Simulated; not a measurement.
# SrCoO3, HSE06: a self-consistent calculation at fixed positions

Program: an electronic-structure code (development build), plane waves with its own PAW datasets. The cell is strained, with displaced atoms. It was generated, and needn't be a real material.

## Input

Lengths are in Å, energies in eV and positions fractional. Keys for the starting density, mixing and convergence are left out.

```yaml
crystal:
  lattice:
    - [3.70586, -0.032398, 0.023335]
    - [-0.032398, 3.75785, -0.045723]
    - [0.023335, -0.045723, 3.888676]
  atoms:
    - { symbol: Sr, position: [0.081573, 0.013913, 0.94594] }
    - { symbol: Co, position: [0.447009, 0.503395, 0.535918], spin: 3.0 }
    - { symbol: O, position: [0.477994, 0.443518, 0.950248] }
    - { symbol: O, position: [0.965078, 0.493289, 0.483149] }
    - { symbol: O, position: [0.524578, 0.016584, 0.540843] }
kpoints:
  mp_grid: { grid: [5, 5, 5], shift: [0, 0, 0] }
magnetization:
  spin_polarized: true
scf:
  occupations: { method: gaussian, width: 0.065 }
hamiltonian:
  pseudopotentials: { kind: paw }
  xc: hse06
basis:
  ecutwfc: 420
```

## Result

- Free energy: -10371.3647 eV per cell, -2074.2729 eV per atom (its zero depends on the PAW datasets)
- Energy extrapolated to zero smearing: -10371.3643 eV per cell
- Valence electrons: 45
- k-points at the start of the run: 63
- Spin: collinear
- Total spin moment of the cell: about 1.7 μB

Electrons near each atom are the smooth valence density's integral over a sphere (radii in Å: Sr 1.40, Co 1.39, O 0.95). The spheres may overlap, only waves up to 11 Å⁻¹ are summed, and the values aren't ionic charges. The spin moments are the program's own, from other spheres that don't overlap.

| Atom | Electrons | Spin moment, μB |
|---|---|---|
| Sr 1 | 8.31 | 0.01 |
| Co 2 | 18.43 | 1.49 |
| O 3 | 5.85 | 0.02 |
| O 4 | 5.70 | 0.12 |
| O 5 | 5.75 | -0.12 |

Long-wave Fourier components of the smooth valence density, as the integral over the cell of the density times exp(-iG·r), in electrons:

| h k l | d, Å | Re | Im |
|---|---|---|---|
| 0 0 1 | 3.888 | -12.8 | 7.49 |
| 0 1 0 | 3.757 | -12.3 | -2.71 |
| 1 0 0 | 3.705 | -12.7 | -6.12 |
| 0 1 -1 | 2.734 | 11.0 | -0.39 |
| 1 0 1 | 2.698 | 11.8 | -4.30 |
| 0 1 1 | 2.670 | 12.0 | -2.37 |
| 1 0 -1 | 2.666 | 8.36 | 3.88 |
| 1 -1 0 | 2.661 | 10.2 | 1.00 |
| 1 1 0 | 2.616 | 9.82 | 3.30 |
| 1 -1 1 | 2.222 | 2.76 | -1.31 |
| 1 1 -1 | 2.178 | 3.02 | -6.39 |
| 1 -1 -1 | 2.170 | 3.16 | -8.31 |
| 1 1 1 | 2.162 | 0.98 | 0.43 |
| 0 0 2 | 1.944 | 17.8 | -1.83 |

This state isn't known to be the ground state. A hybrid can settle in a wrong state on a partly filled d or f shell, so these values are doubtful.
